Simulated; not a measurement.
# Nd2Nb2As6, PBE: a self-consistent calculation at fixed positions

Program: an electronic-structure code (development build), plane waves with its own PAW datasets. The cell is a known structure type with other elements put in, at an estimated volume. It was generated, and needn't be a real material.

## Input

Lengths are in Å, energies in eV and positions fractional. Keys for the starting density, mixing and convergence are left out.

```yaml
crystal:
  lattice:
    - [6.77560675, 0.0, 0.0]
    - [-3.38780337, 5.86784826, 0.0]
    - [0.0, -3.91189451, 5.93780282]
  atoms:
    - { symbol: Nd, position: [0.2762, 0.5524, 0.8286], spin: 3.0 }
    - { symbol: Nd, position: [0.7762, 0.5524, 0.3286], spin: -3.0 }
    - { symbol: Nb, position: [0.0093, 0.0186, 0.0279], spin: 1.0 }
    - { symbol: Nb, position: [0.5093, 0.0186, 0.5279], spin: -1.0 }
    - { symbol: As, position: [0.1402, 0.4963, 0.2499] }
    - { symbol: As, position: [0.7536, 0.8938, 0.2499] }
    - { symbol: As, position: [0.3561, 0.1097, 0.2499] }
    - { symbol: As, position: [0.2536, 0.1097, 0.7499] }
    - { symbol: As, position: [0.8561, 0.4963, 0.7499] }
    - { symbol: As, position: [0.6402, 0.8938, 0.7499] }
kpoints:
  mp_grid: { grid: [3, 4, 3], shift: [0.5, 0.0, 0.5] }
magnetization:
  spin_polarized: true
scf:
  occupations: { method: cold, width: 0.0875 }
hamiltonian:
  pseudopotentials: { kind: paw }
  xc: pbe
basis:
  ecutwfc: 420
```

## Result

- Free energy: -52906.8605 eV per cell, -5290.6860 eV per atom (its zero depends on the PAW datasets)
- Energy extrapolated to zero smearing: -52906.8624 eV per cell
- Valence electrons: 144
- k-points at the start of the run: 19
- Spin: collinear
- Total spin moment of the cell: about 0.0 μB

Electrons near each atom are the smooth valence density's integral over a sphere (radii in Å: Nd 1.40, Nb 1.40, As 1.40). The spheres may overlap, only waves up to 11 Å⁻¹ are summed, and the values aren't ionic charges. The spin moments are the program's own, from other spheres that don't overlap.

| Atom | Electrons | Spin moment, μB |
|---|---|---|
| Nd 1 | 11.65 | 3.10 |
| Nd 2 | 11.65 | -3.10 |
| Nb 3 | 11.49 | 0.00 |
| Nb 4 | 11.49 | 0.00 |
| As 5 | 14.22 | -0.01 |
| As 6 | 14.22 | -0.01 |
| As 7 | 14.22 | -0.01 |
| As 8 | 14.22 | 0.00 |
| As 9 | 14.21 | 0.01 |
| As 10 | 14.22 | 0.00 |

Long-wave Fourier components of the smooth valence density, as its integral over the cell times exp(-iG·r), in electrons:

| h k l | d, Å | Re | Im |
|---|---|---|---|
| 1 0 -1 | 4.900 | 14.7 | -3.19 |
| 1 -1 1 | 4.900 | 14.7 | 3.19 |
| 0 1 0 | 4.900 | 14.8 | 3.19 |
| 0 1 -2 | 3.547 | 15.6 | 14.5 |
| 1 0 1 | 3.547 | 15.6 | -14.5 |
| 1 -1 -1 | 3.547 | 15.6 | 14.5 |
| 2 -1 0 | 3.388 | 1.02 | 0.00 |
| 1 1 -1 | 3.388 | 1.02 | 0.00 |
| 1 -2 1 | 3.388 | 1.02 | 0.00 |
| 0 0 2 | 2.969 | -54.9 | 6.21 |
| 1 -2 2 | 2.943 | -44.4 | -0.02 |
| 1 1 0 | 2.943 | -44.4 | -0.03 |
| 1 1 -2 | 2.943 | 44.4 | -0.02 |
| 1 -2 0 | 2.943 | 44.4 | -0.03 |

This state isn't known to be the ground state. An open f shell has many self-consistent states, and a run often ends in a higher one.
